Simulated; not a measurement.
# Cl6Cs2Co2, revPBE: a self-consistent calculation at fixed positions

Program: an electronic-structure code (development build), plane waves with its own PAW datasets. The cell is a known structure type with other elements put in, at an estimated volume. It was generated, and needn't be a real material.

## Input

Lengths are in Å, energies in eV and positions fractional. Keys for the starting density, mixing and convergence are left out.

```yaml
crystal:
  lattice:
    - [3.57664668, 6.19493232, 0.0]
    - [-3.57664668, 6.19493232, 0.0]
    - [0.0, 0.0, 5.96767544]
  atoms:
    - { symbol: Cl, position: [0.1571, 0.1571, 0.25] }
    - { symbol: Cl, position: [0.8429, 0.3142, 0.75] }
    - { symbol: Cl, position: [0.6858, 0.1571, 0.25] }
    - { symbol: Cl, position: [0.8429, 0.8429, 0.75] }
    - { symbol: Cl, position: [0.1571, 0.6858, 0.25] }
    - { symbol: Cl, position: [0.3142, 0.8429, 0.75] }
    - { symbol: Cs, position: [0.6667, 0.6666, 0.25] }
    - { symbol: Cs, position: [0.3334, 0.3333, 0.75] }
    - { symbol: Co, position: [0.0, 0.0, 0.0], spin: 3.0 }
    - { symbol: Co, position: [0.0, 0.0, 0.5], spin: 3.0 }
kpoints:
  mp_grid: { grid: [3, 3, 3], shift: [0.0, 0.0, 0.5] }
magnetization:
  spin_polarized: true
scf:
  occupations: { method: methfessel_paxton, width: 0.026 }
hamiltonian:
  pseudopotentials: { kind: paw }
  xc: revpbe
basis:
  ecutwfc: 420
```

## Result

- Free energy: -28119.5188 eV per cell, -2811.9519 eV per atom (its zero depends on the PAW datasets)
- Energy extrapolated to zero smearing: -28119.5188 eV per cell
- Valence electrons: 94
- k-points at the start of the run: 14 (the crystal's symmetry wasn't imposed)
- Spin: collinear
- Total spin moment of the cell: about 6.0 μB

Electrons near each atom are the smooth valence density's integral over a sphere (radii in Å: Cl 1.28, Cs 1.40, Co 1.39). The spheres may overlap, only waves up to 11 Å⁻¹ are summed, and the values aren't ionic charges. The spin moments are the program's own, from other spheres that don't overlap.

| Atom | Electrons | Spin moment, μB |
|---|---|---|
| Cl 1 | 6.26 | 0.11 |
| Cl 2 | 6.26 | 0.12 |
| Cl 3 | 6.26 | 0.12 |
| Cl 4 | 6.26 | 0.11 |
| Cl 5 | 6.26 | 0.12 |
| Cl 6 | 6.26 | 0.12 |
| Cs 7 | 6.72 | 0.01 |
| Cs 8 | 6.72 | 0.01 |
| Co 9 | 16.19 | 2.49 |
| Co 10 | 16.18 | 2.53 |

Long-wave Fourier components of the smooth valence density, as its integral over the cell times exp(-iG·r), in electrons:

| h k l | d, Å | Re | Im |
|---|---|---|---|
| 0 1 0 | 6.195 | 32.9 | 0.00 |
| 1 0 0 | 6.195 | 32.9 | 0.00 |
| 1 1 0 | 6.195 | 32.9 | 0.00 |
| 0 1 1 | 4.298 | 1.21 | 0.00 |
| 0 1 -1 | 4.298 | -1.15 | 0.00 |
| 1 0 1 | 4.298 | 1.21 | 0.00 |
| 1 0 -1 | 4.298 | -1.15 | 0.00 |
| 1 1 1 | 4.298 | -1.19 | 0.00 |
| 1 1 -1 | 4.298 | 1.24 | 0.00 |
| 1 -1 0 | 3.577 | 26.4 | -0.01 |
| 1 2 0 | 3.577 | 26.4 | 0.00 |
| 2 1 0 | 3.577 | 26.4 | 0.00 |
| 0 2 0 | 3.098 | 11.2 | 0.00 |
| 2 0 0 | 3.098 | 11.2 | 0.00 |

This state isn't known to be the ground state.
